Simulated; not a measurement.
# FeO3La, r2SCAN +U: a self-consistent calculation at fixed positions

Program: an electronic-structure code (development build), plane waves with its own PAW datasets. The cell is a known structure type with other elements put in, at an estimated volume. It was generated, and needn't be a real material.

## Input

Lengths are in Å, energies in eV and positions fractional. Keys for the starting density, mixing and convergence are left out.

```yaml
crystal:
  lattice:
    - [4.01967863, 0.0, 0.0]
    - [0.0, 4.01967863, 0.0]
    - [0.0, 0.0, 4.01967863]
  atoms:
    - { symbol: Fe, position: [0.0, 0.0, 0.0], spin: 5.0 }
    - { symbol: O, position: [0.5, 0.0, 0.0] }
    - { symbol: O, position: [0.0, 0.5, 0.0] }
    - { symbol: O, position: [0.0, 0.0, 0.5] }
    - { symbol: La, position: [0.5, 0.5, 0.5] }
kpoints:
  mp_grid: { grid: [5, 5, 5], shift: [0.5, 0.5, 0.5] }
magnetization:
  spin_polarized: true
scf:
  occupations: { method: fermi_dirac }
hamiltonian:
  pseudopotentials: { kind: paw }
  xc: r2scan
  hubbard:
    projectors: all-electron-ortho-atomic
    sites: [{ species: Fe, l: d, u_eff: 4.99 }]
basis:
  ecutwfc: 500
```

## Result

- Free energy: -12459.9477 eV per cell, -2491.9895 eV per atom (its zero depends on the PAW datasets)
- Energy extrapolated to zero smearing: -12459.9477 eV per cell
- Valence electrons: 45
- k-points at the start of the run: 10
- Spin: collinear
- Total spin moment of the cell: about 5.0 μB

Electrons near each atom are the smooth valence density's integral over a sphere (radii in Å: Fe 1.40, O 0.95, La 1.40). The spheres may overlap, only waves up to 11 Å⁻¹ are summed, and the values aren't ionic charges. The spin moments are the program's own, from other spheres that don't overlap.

| Atom | Electrons | Spin moment, μB |
|---|---|---|
| Fe 1 | 15.78 | 4.12 |
| O 2 | 5.73 | 0.18 |
| O 3 | 5.73 | 0.18 |
| O 4 | 5.73 | 0.18 |
| La 5 | 7.96 | -0.01 |

Eigenvalues of the Hubbard occupation matrices (spin up; spin down):

- Fe 1 3d: 0.99 0.99 1.00 1.00 1.00; 0.08 0.08 0.08 0.22 0.22

Long-wave Fourier components of the smooth valence density, as the integral over the cell of the density times exp(-iG·r), in electrons:

| h k l | d, Å | Re | Im |
|---|---|---|---|
| 0 0 1 | 4.020 | 12.1 | 0.00 |
| 0 1 0 | 4.020 | 12.1 | 0.00 |
| 1 0 0 | 4.020 | 12.1 | 0.00 |
| 0 1 1 | 2.842 | 9.94 | 0.00 |
| 0 1 -1 | 2.842 | 9.94 | 0.00 |
| 1 0 1 | 2.842 | 9.94 | 0.00 |
| 1 0 -1 | 2.842 | 9.94 | 0.00 |
| 1 1 0 | 2.842 | 9.94 | 0.00 |
| 1 -1 0 | 2.842 | 9.94 | 0.00 |
| 1 1 1 | 2.321 | -3.91 | 0.00 |
| 1 1 -1 | 2.321 | -3.91 | 0.00 |
| 1 -1 1 | 2.321 | -3.91 | 0.00 |
| 1 -1 -1 | 2.321 | -3.91 | 0.00 |
| 0 0 2 | 2.010 | 18.9 | 0.00 |

This state isn't known to be the ground state.
